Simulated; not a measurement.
# Nd2Ga4, LDA with spin-orbit coupling: a self-consistent calculation at fixed positions

Program: an electronic-structure code (development build), plane waves with its own PAW datasets. The cell is a known structure type with other elements put in, at an estimated volume. It was generated, and needn't be a real material.

## Input

Lengths are in Å, energies in eV and positions fractional. Keys for the starting density, mixing and convergence are left out.

```yaml
crystal:
  lattice:
    - [-2.14833655, 3.51866806, 4.1263404]
    - [4.2966721, 0.0, 0.0]
    - [2.14833655, 3.51866806, -4.1263404]
  atoms:
    - { symbol: Nd, position: [0.8116, 0.5616, 0.6884], spin: 3, spin_axis: [0.36831, 0.60324, -0.70742] }
    - { symbol: Nd, position: [0.1884, 0.4384, 0.3116], spin: 3, spin_axis: [0.36831, 0.60324, -0.70742] }
    - { symbol: Ga, position: [0.2117, 0.1608, 0.8901] }
    - { symbol: Ga, position: [0.6099, 0.1608, 0.2883] }
    - { symbol: Ga, position: [0.7883, 0.8392, 0.1099] }
    - { symbol: Ga, position: [0.3901, 0.8392, 0.7117] }
kpoints:
  mp_grid: { grid: [4, 5, 4], shift: [0.0, 0.0, 0.0] }
magnetization:
  noncollinear: true
  spin_orbit: true
scf:
  occupations: { method: cold, width: 0.0543 }
hamiltonian:
  pseudopotentials: { kind: paw_fr }
  xc: lda
basis:
  ecutwfc: 420
```

## Result

- Free energy: -29133.2390 eV per cell, -4855.5398 eV per atom (its zero depends on the PAW datasets)
- Energy extrapolated to zero smearing: -29133.2399 eV per cell
- Valence electrons: 80
- k-points at the start of the run: 42
- Spin: spinor wavefunctions
- Total spin moment of the cell: about (2.2, 0.0, -6.5) μB

Electrons near each atom are the smooth valence density's integral over a sphere (radii in Å: Nd 1.40, Ga 1.40). The spheres may overlap, only waves up to 11 Å⁻¹ are summed, and the values aren't ionic charges. The spin moments are the program's own, under a smooth weight round each atom that overlaps its neighbours', so an atom can show some of a neighbour's spin and they needn't add up to the total.

| Atom | Electrons | Spin moment (x, y, z), μB |
|---|---|---|
| Nd 1 | 11.66 | 0.96, 0.00, -2.82 |
| Nd 2 | 11.66 | 0.96, 0.00, -2.82 |
| Ga 3 | 12.17 | 0.00, 0.00, 0.00 |
| Ga 4 | 12.17 | 0.00, 0.00, 0.00 |
| Ga 5 | 12.17 | 0.00, 0.00, 0.00 |
| Ga 6 | 12.17 | 0.00, 0.00, 0.00 |

Long-wave Fourier components of the smooth valence density, as the integral over the cell of the density times exp(-iG·r), in electrons:

| h k l | d, Å | Re | Im |
|---|---|---|---|
| 0 0 1 | 5.355 | 4.05 | 0.00 |
| 1 0 0 | 5.355 | -4.05 | 0.00 |
| 1 0 -1 | 4.126 | -5.41 | 0.00 |
| 1 -1 -1 | 3.811 | 6.11 | 0.00 |
| 0 1 0 | 3.811 | 6.11 | 0.00 |
| 1 0 1 | 3.519 | 16.0 | 0.00 |
| 1 -1 -2 | 2.741 | 17.9 | 0.00 |
| 2 -1 -1 | 2.741 | -17.9 | 0.00 |
| 0 1 -1 | 2.741 | 17.9 | 0.00 |
| 1 1 0 | 2.741 | -17.9 | 0.00 |
| 0 0 2 | 2.677 | -20.0 | 0.00 |
| 2 0 0 | 2.677 | -20.0 | 0.00 |
| 0 1 2 | 2.585 | 24.0 | 0.00 |
| 2 -1 0 | 2.585 | 24.0 | 0.00 |

This state isn't known to be the ground state. An open f shell has many self-consistent states, and a run often ends in a higher one.
